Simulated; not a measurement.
# Ca4Zr2, a composed functional: a self-consistent calculation at fixed positions

Program: an electronic-structure code (development build), plane waves with its own PAW datasets. The cell is a known structure type with other elements put in, then strained and with its atoms displaced. It was generated, and needn't be a real material.

## Input

Lengths are in Å, energies in eV and positions fractional. Keys for the starting density, mixing and convergence are left out.

```yaml
crystal:
  lattice:
    - [2.926578, 5.072188, -0.025814]
    - [2.883294, -5.047173, 0.022683]
    - [0.003302, 0.029557, -6.146298]
  atoms:
    - { symbol: Ca, position: [0.663403, 0.329151, 0.735293] }
    - { symbol: Ca, position: [0.347511, 0.676945, 0.253644] }
    - { symbol: Zr, position: [0.364744, 0.720393, 0.732727] }
    - { symbol: Zr, position: [0.700883, 0.374185, 0.246801] }
    - { symbol: Ca, position: [0.999553, 0.998878, 0.029976] }
    - { symbol: Ca, position: [0.023595, 0.042018, 0.551371] }
kpoints:
  mp_grid: { grid: [2, 2, 2], shift: [0, 0, 0] }
magnetization:
  spin_polarized: false
scf:
  occupations: { method: fermi_dirac }
hamiltonian:
  pseudopotentials: { kind: paw }
  xc: { exchange: pbe, correlation: pbe, exx: { coeff: 0.157 } }
basis:
  ecutwfc: 420
```

## Result

The hybrid ran on the mesh above. Its free energy and density were then corrected to a 4×4×3 mesh, by adding the change that a PBE run showed between the two meshes.

- Free energy: -15634.9203 eV per cell, -2605.8200 eV per atom (its zero depends on the PAW datasets)
- Valence electrons: 64
- k-points at the start of the run: 8
- Spin: not polarised

Electrons near each atom are the smooth valence density's integral over a sphere (radii in Å: Ca 1.40, Zr 1.40). The spheres may overlap, only waves up to 11 Å⁻¹ are summed, and the values aren't ionic charges.

| Atom | Electrons |
|---|---|
| Ca 1 | 8.54 |
| Ca 2 | 8.52 |
| Zr 3 | 9.86 |
| Zr 4 | 9.82 |
| Ca 5 | 8.46 |
| Ca 6 | 8.47 |

Long-wave Fourier components of the smooth valence density, as its integral over the cell times exp(-iG·r), in electrons:

| h k l | d, Å | Re | Im |
|---|---|---|---|
| 0 0 1 | 6.146 | -1.59 | 1.06 |
| 1 -1 0 | 5.059 | -2.01 | 0.08 |
| 1 0 0 | 5.057 | -1.84 | 1.01 |
| 0 1 0 | 5.020 | 0.09 | 0.66 |
| 1 -1 1 | 3.925 | -0.01 | -1.58 |
| 1 0 1 | 3.916 | 3.06 | -0.11 |
| 0 1 -1 | 3.895 | 1.04 | -3.32 |
| 1 0 -1 | 3.894 | -0.63 | 2.72 |
| 1 -1 -1 | 3.888 | 2.15 | -0.70 |
| 0 1 1 | 3.880 | 0.70 | 5.72 |
| 0 0 2 | 3.073 | -12.8 | -7.71 |
| 2 -1 0 | 2.928 | 32.6 | -1.99 |
| 1 -2 0 | 2.906 | 31.3 | 6.15 |
| 1 1 0 | 2.905 | 30.7 | -8.02 |

This state isn't known to be the ground state.
